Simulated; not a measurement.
# H4Ca8N4, r2SCAN: a self-consistent calculation at fixed positions

Program: an electronic-structure code (development build), plane waves with its own PAW datasets. The cell is a crystal's, with a point defect. It was generated, and needn't be a real material.

## Input

Lengths are in Å, energies in eV and positions fractional. Keys for the starting density, mixing and convergence are left out.

```yaml
crystal:
  lattice:
    - [0.010902, 5.134055, 5.180193]
    - [5.128178, 0.025662, 5.165433]
    - [5.161817, 5.152933, -0.007976]
  atoms:
    - { symbol: H, position: [0.002627, 0.010051, 0.004592] }
    - { symbol: Ca, position: [0.508178, 0.000983, 0.99117] }
    - { symbol: H, position: [0.992736, 0.001467, 0.495233] }
    - { symbol: H, position: [0.991004, 0.499974, 0.010484] }
    - { symbol: H, position: [0.254167, 0.258778, 0.239799] }
    - { symbol: Ca, position: [0.247057, 0.751386, 0.75696] }
    - { symbol: Ca, position: [0.243137, 0.257986, 0.757844] }
    - { symbol: Ca, position: [0.75713, 0.252407, 0.745665] }
    - { symbol: Ca, position: [0.746427, 0.245105, 0.251395] }
    - { symbol: Ca, position: [0.751726, 0.757968, 0.745726] }
    - { symbol: Ca, position: [0.250399, 0.745911, 0.243319] }
    - { symbol: Ca, position: [0.735502, 0.753714, 0.246105] }
    - { symbol: "N", position: [0.488343, 0.490151, 0.503275] }
    - { symbol: "N", position: [0.002273, 0.490622, 0.508294] }
    - { symbol: "N", position: [0.493558, 0.504274, 0.002172] }
    - { symbol: "N", position: [0.498167, 0.004262, 0.499126] }
kpoints:
  mp_grid: { grid: [3, 3, 3], shift: [0.0, 0.0, 0.0] }
magnetization:
  spin_polarized: false
scf:
  occupations: { method: tetrahedron }
  lower_state_search: "off"
hamiltonian:
  pseudopotentials: { kind: paw }
  xc: r2scan
basis:
  ecutwfc: 500
```

## Result

- Free energy: -16173.9661 eV per cell, -1010.8729 eV per atom (its zero depends on the PAW datasets)
- Valence electrons: 104
- k-points at the start of the run: 14
- Spin: not polarised

Electrons near each atom are the smooth valence density's integral over a sphere (radii in Å: H 0.66, Ca 1.40, N 1.02). The spheres may overlap, only waves up to 11 Å⁻¹ are summed, and the values aren't ionic charges.

| Atom | Electrons |
|---|---|
| H 1 | 0.64 |
| Ca 2 | 8.94 |
| H 3 | 0.62 |
| H 4 | 0.62 |
| H 5 | 0.44 |
| Ca 6 | 8.41 |
| Ca 7 | 8.58 |
| Ca 8 | 8.55 |
| Ca 9 | 8.44 |
| Ca 10 | 8.59 |
| Ca 11 | 8.55 |
| Ca 12 | 8.54 |
| N 13 | 4.62 |
| N 14 | 4.53 |
| N 15 | 4.55 |
| N 16 | 4.53 |

Long-wave Fourier components of the smooth valence density, as the integral over the cell of the density times exp(-iG·r), in electrons:

| h k l | d, Å | Re | Im |
|---|---|---|---|
| 0 0 1 | 5.969 | 0.33 | 7.93 |
| 1 1 1 | 5.957 | 0.36 | -8.09 |
| 1 0 0 | 5.939 | -15.0 | 7.12 |
| 0 1 0 | 5.917 | -0.38 | 6.59 |
| 1 1 0 | 5.177 | -0.05 | 1.20 |
| 0 1 1 | 5.139 | 13.6 | 1.21 |
| 1 0 1 | 5.130 | -0.09 | 0.80 |
| 1 0 -1 | 3.655 | -11.1 | -1.83 |
| 1 1 2 | 3.647 | -11.5 | -0.03 |
| 2 1 1 | 3.647 | -0.26 | -1.07 |
| 0 1 -1 | 3.642 | 0.09 | 1.12 |
| 1 2 1 | 3.639 | -11.5 | 0.08 |
| 1 -1 0 | 3.615 | -11.1 | 2.70 |
| 1 1 -1 | 3.122 | 0.60 | 5.45 |

This state isn't known to be the ground state.
